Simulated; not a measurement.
# Rh4Y2, PBE +U with spin-orbit coupling: a self-consistent calculation at fixed positions

Program: an electronic-structure code (development build), plane waves with its own PAW datasets. The cell is a known structure type with other elements put in, at an estimated volume. It was generated, and needn't be a real material.

## Input

Lengths are in Å, energies in eV and positions fractional. Keys for the starting density, mixing and convergence are left out.

```yaml
crystal:
  lattice:
    - [0.0, 3.669515, 3.669515]
    - [3.669515, 0.0, 3.669515]
    - [3.669515, 3.669515, 0.0]
  atoms:
    - { symbol: Rh, position: [0.625, 0.625, 0.625], spin: 1, spin_axis: [0.70711, 0.70711, 0.0] }
    - { symbol: Rh, position: [0.125, 0.625, 0.625], spin: 1, spin_axis: [0.70711, 0.70711, 0.0] }
    - { symbol: Rh, position: [0.625, 0.625, 0.125], spin: 1, spin_axis: [0.70711, 0.70711, 0.0] }
    - { symbol: Rh, position: [0.625, 0.125, 0.625], spin: 1, spin_axis: [0.70711, 0.70711, 0.0] }
    - { symbol: "Y", position: [0.0, 0.0, 0.0] }
    - { symbol: "Y", position: [0.25, 0.25, 0.25] }
kpoints:
  mp_grid: { grid: [4, 4, 4], shift: [0.0, 0.0, 0.0] }
magnetization:
  noncollinear: true
  spin_orbit: true
scf:
  occupations: { method: fermi_dirac }
hamiltonian:
  pseudopotentials: { kind: paw_fr }
  xc: pbe
  hubbard:
    projectors: all-electron-ortho-atomic
    sites: [{ species: Rh, l: d, u_eff: 2.89 }]
basis:
  ecutwfc: 420
```

## Result

- Free energy: -33313.6284 eV per cell, -5552.2714 eV per atom (its zero depends on the PAW datasets)
- Energy extrapolated to zero smearing: -33313.5598 eV per cell
- Valence electrons: 90
- k-points at the start of the run: 18
- Spin: spinor wavefunctions, with every site's spin moment under 0.01 μB

Electrons near each atom are the smooth valence density's integral over a sphere (radii in Å: Rh 1.40, Y 1.40). The spheres may overlap, only waves up to 11 Å⁻¹ are summed, and the values aren't ionic charges.

| Atom | Electrons |
|---|---|
| Rh 1 | 16.62 |
| Rh 2 | 16.62 |
| Rh 3 | 16.62 |
| Rh 4 | 16.62 |
| Y 5 | 9.02 |
| Y 6 | 9.02 |

Eigenvalues of the Hubbard occupation matrices (spin and orbital together):

- Rh 1 4d: 0.77 0.77 0.79 0.79 0.85 0.85 0.88 0.88 0.90 0.90
- Rh 2 4d: 0.77 0.77 0.79 0.79 0.85 0.85 0.88 0.88 0.90 0.90
- Rh 3 4d: 0.77 0.77 0.79 0.79 0.85 0.85 0.88 0.88 0.90 0.90
- Rh 4 4d: 0.77 0.77 0.79 0.79 0.85 0.85 0.88 0.88 0.90 0.90

Long-wave Fourier components of the smooth valence density, as its integral over the cell times exp(-iG·r), in electrons:

| h k l | d, Å | Re | Im |
|---|---|---|---|
| 0 0 1 | 4.237 | -11.7 | 11.7 |
| 0 1 0 | 4.237 | -11.7 | 11.7 |
| 1 0 0 | 4.237 | -11.7 | 11.7 |
| 1 1 1 | 4.237 | -11.7 | -11.7 |
| 0 1 -1 | 2.595 | 8.59 | 0.00 |
| 1 0 -1 | 2.595 | 8.59 | 0.00 |
| 1 1 2 | 2.595 | 8.59 | 0.00 |
| 1 2 1 | 2.595 | 8.59 | 0.00 |
| 1 -1 0 | 2.595 | 8.59 | 0.00 |
| 2 1 1 | 2.595 | 8.59 | 0.00 |
| 0 1 2 | 2.213 | 14.4 | 14.4 |
| 0 2 1 | 2.213 | 14.4 | 14.4 |
| 1 0 2 | 2.213 | 14.4 | 14.4 |
| 1 1 -1 | 2.213 | 14.4 | -14.4 |

This state isn't known to be the ground state.
